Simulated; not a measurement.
# Tb2Mn4, a composed functional: a self-consistent calculation at fixed positions

Program: an electronic-structure code (development build), plane waves with its own PAW datasets. The cell matches entry 1539314 of the Crystallography Open Database, at 0.976 times its volume per atom.

## Input

Lengths are in Å, energies in eV and positions fractional. Keys for the starting density, mixing and convergence are left out.

```yaml
crystal:
  lattice:
    - [0.0, 3.77960485, 3.77960485]
    - [3.77960485, 0.0, 3.77960485]
    - [3.77960485, 3.77960485, 0.0]
  atoms:
    - { symbol: Tb, position: [0.0, 0.0, 0.0], spin: 6.0 }
    - { symbol: Tb, position: [0.25, 0.25, 0.25], spin: -6.0 }
    - { symbol: Mn, position: [0.625, 0.625, 0.625], spin: 4.5 }
    - { symbol: Mn, position: [0.125, 0.625, 0.625], spin: -4.5 }
    - { symbol: Mn, position: [0.625, 0.625, 0.125], spin: 4.5 }
    - { symbol: Mn, position: [0.625, 0.125, 0.625], spin: -4.5 }
kpoints:
  mp_grid: { grid: [4, 4, 4], shift: [0.0, 0.0, 0.0] }
magnetization:
  spin_polarized: true
scf:
  occupations: { method: fermi_dirac, width: 0.0623 }
hamiltonian:
  pseudopotentials: { kind: paw }
  xc: { exchange: r2scan, correlation: pbe }
basis:
  ecutwfc: 500
```

## Result

- Free energy: -35524.6168 eV per cell, -5920.7695 eV per atom (its zero depends on the PAW datasets)
- Energy extrapolated to zero smearing: -35524.5856 eV per cell
- Valence electrons: 98
- k-points at the start of the run: 36 (the crystal's symmetry wasn't imposed)
- Spin: collinear
- Total spin moment of the cell: about 0.0 μB

Electrons near each atom are the smooth valence density's integral over a sphere (radii in Å: Tb 1.40, Mn 1.40). The spheres may overlap, only waves up to 11 Å⁻¹ are summed, and the values aren't ionic charges. The spin moments are the program's own, from other spheres that don't overlap.

| Atom | Electrons | Spin moment, μB |
|---|---|---|
| Tb 1 | 16.87 | 6.21 |
| Tb 2 | 16.87 | -6.21 |
| Mn 3 | 14.39 | 3.62 |
| Mn 4 | 14.39 | -3.62 |
| Mn 5 | 14.39 | 3.62 |
| Mn 6 | 14.39 | -3.62 |

Long-wave Fourier components of the smooth valence density, as its integral over the cell times exp(-iG·r), in electrons:

| h k l | d, Å | Re | Im |
|---|---|---|---|
| 0 0 1 | 4.364 | -3.03 | 3.04 |
| 0 1 0 | 4.364 | -3.03 | 3.03 |
| 1 0 0 | 4.364 | -3.04 | 3.03 |
| 1 1 1 | 4.364 | -3.03 | -3.03 |
| 0 1 -1 | 2.673 | 20.8 | -0.01 |
| 1 0 -1 | 2.673 | 20.8 | -0.01 |
| 1 1 2 | 2.673 | 20.8 | 0.00 |
| 1 2 1 | 2.673 | 20.8 | -0.01 |
| 1 -1 0 | 2.673 | 20.8 | 0.00 |
| 2 1 1 | 2.673 | 20.8 | -0.01 |
| 1 -1 1 | 2.279 | 20.8 | -20.8 |
| 1 -1 -1 | 2.279 | 20.8 | 20.8 |
| 0 1 2 | 2.279 | 20.8 | 20.8 |
| 0 2 1 | 2.279 | 20.8 | 20.8 |

This state isn't known to be the ground state. An open f shell has many self-consistent states, and a run often ends in a higher one.
